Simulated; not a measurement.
# MnF6Zr2, a composed functional: a self-consistent calculation at fixed positions

Program: an electronic-structure code (development build), plane waves with its own PAW datasets. The system is an isolated atom, molecule or cluster in a periodic box.

## Input

Lengths are in Å, energies in eV and positions fractional. Keys for the starting density, mixing and convergence are left out.

```yaml
crystal:
  lattice:
    - [13.507735, 0.0, 0.0]
    - [0.0, 15.067951, 0.0]
    - [0.0, 0.0, 14.131036]
  atoms:
    - { symbol: Mn, position: [0.474270598, 0.423452541, 0.359196219], spin: 4.5 }
    - { symbol: F, position: [0.463519982, 0.544043688, 0.424212092] }
    - { symbol: Zr, position: [0.487910312, 0.613050761, 0.533082432] }
    - { symbol: F, position: [0.375770988, 0.577905046, 0.594935317] }
    - { symbol: F, position: [0.551995787, 0.500741745, 0.552191169] }
    - { symbol: F, position: [0.601748277, 0.663138352, 0.469148716] }
    - { symbol: Zr, position: [0.624229012, 0.388699746, 0.577171952] }
    - { symbol: F, position: [0.508741109, 0.336861648, 0.640803781] }
    - { symbol: F, position: [0.547552085, 0.37093746, 0.464778573] }
kpoints:
  mp_grid: { grid: [1, 1, 1], shift: [0.0, 0.0, 0.0] }
magnetization:
  spin_polarized: true
scf:
  occupations: { method: methfessel_paxton, width: 0.0424 }
hamiltonian:
  pseudopotentials: { kind: paw }
  xc: { exchange: r2scan, correlation: pbe }
basis:
  ecutwfc: 500
```

## Result

- Free energy: -17152.5420 eV per cell, -1905.8380 eV per atom (its zero depends on the PAW datasets)
- Energy extrapolated to zero smearing: -17152.5420 eV per cell
- Valence electrons: 81
- k-points at the start of the run: 1
- Spin: collinear
- Total spin moment of the cell: about 3.0 μB

Electrons near each atom are the smooth valence density's integral over a sphere (radii in Å: Mn 1.40, F 0.96, Zr 1.40). The spheres may overlap, only waves up to 11 Å⁻¹ are summed, and the values aren't ionic charges. The spin moments are the program's own, from other spheres that don't overlap.

| Atom | Electrons | Spin moment, μB |
|---|---|---|
| Mn 1 | 13.87 | 4.08 |
| F 2 | 6.86 | 0.02 |
| Zr 3 | 11.05 | -0.22 |
| F 4 | 6.83 | 0.01 |
| F 5 | 6.91 | -0.04 |
| F 6 | 6.78 | 0.01 |
| Zr 7 | 10.40 | -0.41 |
| F 8 | 6.74 | 0.01 |
| F 9 | 6.86 | 0.03 |

Long-wave Fourier components of the smooth valence density, as its integral over the cell times exp(-iG·r), in electrons:

| h k l | d, Å | Re | Im |
|---|---|---|---|
| 0 1 0 | 15.068 | -62.4 | -6.64 |
| 0 0 1 | 14.131 | -67.0 | 1.90 |
| 1 0 0 | 13.508 | -71.1 | 7.13 |
| 0 1 1 | 10.307 | 52.0 | 2.37 |
| 0 1 -1 | 10.307 | 51.0 | 1.51 |
| 1 1 0 | 10.058 | 60.2 | 3.01 |
| 1 -1 0 | 10.058 | 49.7 | -9.55 |
| 1 0 1 | 9.764 | 55.8 | -7.09 |
| 1 0 -1 | 9.764 | 61.4 | -8.04 |
| 1 1 1 | 8.194 | -47.2 | 4.55 |
| 1 1 -1 | 8.194 | -52.2 | -0.36 |
| 1 -1 1 | 8.194 | -38.5 | -1.44 |
| 1 -1 -1 | 8.194 | -43.3 | 12.9 |
| 0 2 0 | 7.534 | 20.9 | 8.70 |

This state isn't known to be the ground state.
